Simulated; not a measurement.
# Ce4Pt4Si4, r2SCAN: a self-consistent calculation at fixed positions

Program: an electronic-structure code (development build), plane waves with its own PAW datasets. The cell is a known structure type with other elements put in, at an estimated volume. It was generated, and needn't be a real material.

## Input

Lengths are in Å, energies in eV and positions fractional. Keys for the starting density, mixing and convergence are left out.

```yaml
crystal:
  lattice:
    - [7.17929897, 0.0, 0.0]
    - [0.0, 4.39251533, 0.0]
    - [0.0, 0.0, 7.66597831]
  atoms:
    - { symbol: Ce, position: [0.006, 0.25, 0.6978] }
    - { symbol: Ce, position: [0.494, 0.75, 0.1978] }
    - { symbol: Ce, position: [0.506, 0.25, 0.8022] }
    - { symbol: Ce, position: [0.994, 0.75, 0.3022] }
    - { symbol: Pt, position: [0.193, 0.25, 0.086] }
    - { symbol: Pt, position: [0.307, 0.75, 0.586] }
    - { symbol: Pt, position: [0.693, 0.25, 0.414] }
    - { symbol: Pt, position: [0.807, 0.75, 0.914] }
    - { symbol: Si, position: [0.305, 0.25, 0.431] }
    - { symbol: Si, position: [0.195, 0.75, 0.931] }
    - { symbol: Si, position: [0.805, 0.25, 0.069] }
    - { symbol: Si, position: [0.695, 0.75, 0.569] }
kpoints:
  mp_grid: { grid: [3, 4, 3], shift: [0.5, 0.5, 0.0] }
magnetization:
  spin_polarized: false
scf:
  occupations: { method: gaussian, width: 0.0829 }
  lower_state_search: standard
hamiltonian:
  pseudopotentials: { kind: paw }
  xc: r2scan
basis:
  ecutwfc: 500
```

## Result

- Free energy: -79075.4329 eV per cell, -6589.6194 eV per atom (its zero depends on the PAW datasets)
- Energy extrapolated to zero smearing: -79075.4137 eV per cell
- Valence electrons: 136
- k-points at the start of the run: 8
- Spin: not polarised

Electrons near each atom are the smooth valence density's integral over a sphere (radii in Å: Ce 1.40, Pt 1.40, Si 1.40). The spheres may overlap, only waves up to 11 Å⁻¹ are summed, and the values aren't ionic charges.

| Atom | Electrons |
|---|---|
| Ce 1 | 9.32 |
| Ce 2 | 9.32 |
| Ce 3 | 9.32 |
| Ce 4 | 9.32 |
| Pt 5 | 17.13 |
| Pt 6 | 17.13 |
| Pt 7 | 17.13 |
| Pt 8 | 17.13 |
| Si 9 | 3.48 |
| Si 10 | 3.48 |
| Si 11 | 3.48 |
| Si 12 | 3.48 |

Long-wave Fourier components of the smooth valence density, as the integral over the cell of the density times exp(-iG·r), in electrons:

| h k l | d, Å | Re | Im |
|---|---|---|---|
| 1 0 1 | 5.240 | 10.6 | 0.00 |
| 1 0 -1 | 5.240 | 10.6 | 0.00 |
| 0 0 2 | 3.833 | 9.25 | 0.00 |
| 0 1 1 | 3.811 | -6.07 | 0.00 |
| 0 1 -1 | 3.811 | 6.07 | 0.00 |
| 2 0 0 | 3.590 | -19.5 | 0.00 |
| 1 0 2 | 3.381 | -36.2 | 0.00 |
| 1 0 -2 | 3.381 | 36.2 | 0.00 |
| 1 1 1 | 3.366 | -33.4 | 0.00 |
| 1 1 -1 | 3.366 | -33.4 | 0.00 |
| 1 -1 1 | 3.366 | 33.4 | 0.00 |
| 1 -1 -1 | 3.366 | 33.4 | 0.00 |
| 2 0 1 | 3.251 | -12.8 | 0.00 |
| 2 0 -1 | 3.251 | 12.8 | 0.00 |

This state isn't known to be the ground state. Spin polarisation was switched off, and a magnetic state may lie much lower.
